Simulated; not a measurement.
# F12Cd2Ti2, r2SCAN: a self-consistent calculation at fixed positions

Program: an electronic-structure code (development build), plane waves with its own PAW datasets. The cell is a slab in vacuum. It was generated, and needn't be a real material.

## Input

Lengths are in Å, energies in eV and positions fractional. Keys for the starting density, mixing and convergence are left out.

```yaml
crystal:
  lattice:
    - [5.399166, 0.0, 0.0]
    - [2.707341, 4.99963, 0.0]
    - [0.0, 0.0, 25.20024032]
  atoms:
    - { symbol: F, position: [0.762228, 0.09194, 0.42348742] }
    - { symbol: F, position: [0.442867, 0.792699, 0.60151709] }
    - { symbol: F, position: [0.129203, 0.164001, 0.36628974] }
    - { symbol: F, position: [0.802756, 0.890724, 0.52876749] }
    - { symbol: F, position: [0.286811, 0.904699, 0.48700534] }
    - { symbol: F, position: [0.951121, 0.631079, 0.66270163] }
    - { symbol: F, position: [0.759379, 0.571019, 0.46359345] }
    - { symbol: F, position: [0.41963, 0.269659, 0.64083277] }
    - { symbol: F, position: [0.758658, 0.723595, 0.33729837] }
    - { symbol: F, position: [0.405447, 0.464914, 0.51907151] }
    - { symbol: F, position: [0.252687, 0.70804, 0.38644825] }
    - { symbol: F, position: [0.877302, 0.382639, 0.56401694] }
    - { symbol: Cd, position: [0.971939, 0.926867, 0.34689713] }
    - { symbol: Cd, position: [0.603714, 0.661422, 0.52415033] }
    - { symbol: Ti, position: [0.302511, 0.312066, 0.43761603] }
    - { symbol: Ti, position: [0.939795, 0.010263, 0.61237447] }
kpoints:
  mp_grid: { grid: [4, 4, 1], shift: [0.0, 0.0, 0.0] }
magnetization:
  spin_polarized: false
scf:
  occupations: { method: fermi_dirac }
  lower_state_search: "off"
hamiltonian:
  pseudopotentials: { kind: paw }
  xc: r2scan
efield:
  axis: 3
  dipole_correction: true
basis:
  ecutwfc: 500
```

## Result

- Free energy: -31250.9805 eV per cell, -1953.1863 eV per atom (its zero depends on the PAW datasets)
- Energy extrapolated to zero smearing: -31250.8124 eV per cell
- Valence electrons: 148
- k-points at the start of the run: 10
- Spin: not polarised

Electrons near each atom are the smooth valence density's integral over a sphere (radii in Å: F 0.96, Cd 1.40, Ti 1.40). The spheres may overlap, only waves up to 11 Å⁻¹ are summed, and the values aren't ionic charges.

| Atom | Electrons |
|---|---|
| F 1 | 6.64 |
| F 2 | 6.63 |
| F 3 | 6.70 |
| F 4 | 6.66 |
| F 5 | 6.73 |
| F 6 | 6.51 |
| F 7 | 6.87 |
| F 8 | 6.51 |
| F 9 | 6.68 |
| F 10 | 6.73 |
| F 11 | 6.83 |
| F 12 | 6.74 |
| Cd 13 | 19.52 |
| Cd 14 | 20.51 |
| Ti 15 | 9.90 |
| Ti 16 | 9.83 |

Long-wave Fourier components of the smooth valence density, as the integral over the cell of the density times exp(-iG·r), in electrons:

| h k l | d, Å | Re | Im |
|---|---|---|---|
| 0 0 1 | 25.200 | -118 | -10.9 |
| 0 0 2 | 12.600 | 51.2 | 10.4 |
| 0 0 3 | 8.400 | 6.61 | 2.10 |
| 0 0 4 | 6.300 | -22.2 | -16.1 |
| 0 0 5 | 5.040 | 0.12 | 20.2 |
| 0 1 0 | 5.000 | 7.59 | 25.7 |
| 0 1 1 | 4.904 | 3.02 | -33.3 |
| 0 1 -1 | 4.904 | -5.43 | -6.08 |
| 1 1 0 | 4.754 | 8.76 | -2.64 |
| 1 0 0 | 4.748 | 8.24 | 13.3 |
| 1 1 1 | 4.671 | -2.52 | 0.29 |
| 1 1 -1 | 4.671 | -11.5 | 16.1 |
| 1 0 1 | 4.666 | -1.03 | -24.9 |
| 1 0 -1 | 4.666 | 4.90 | 2.70 |

This state isn't known to be the ground state.
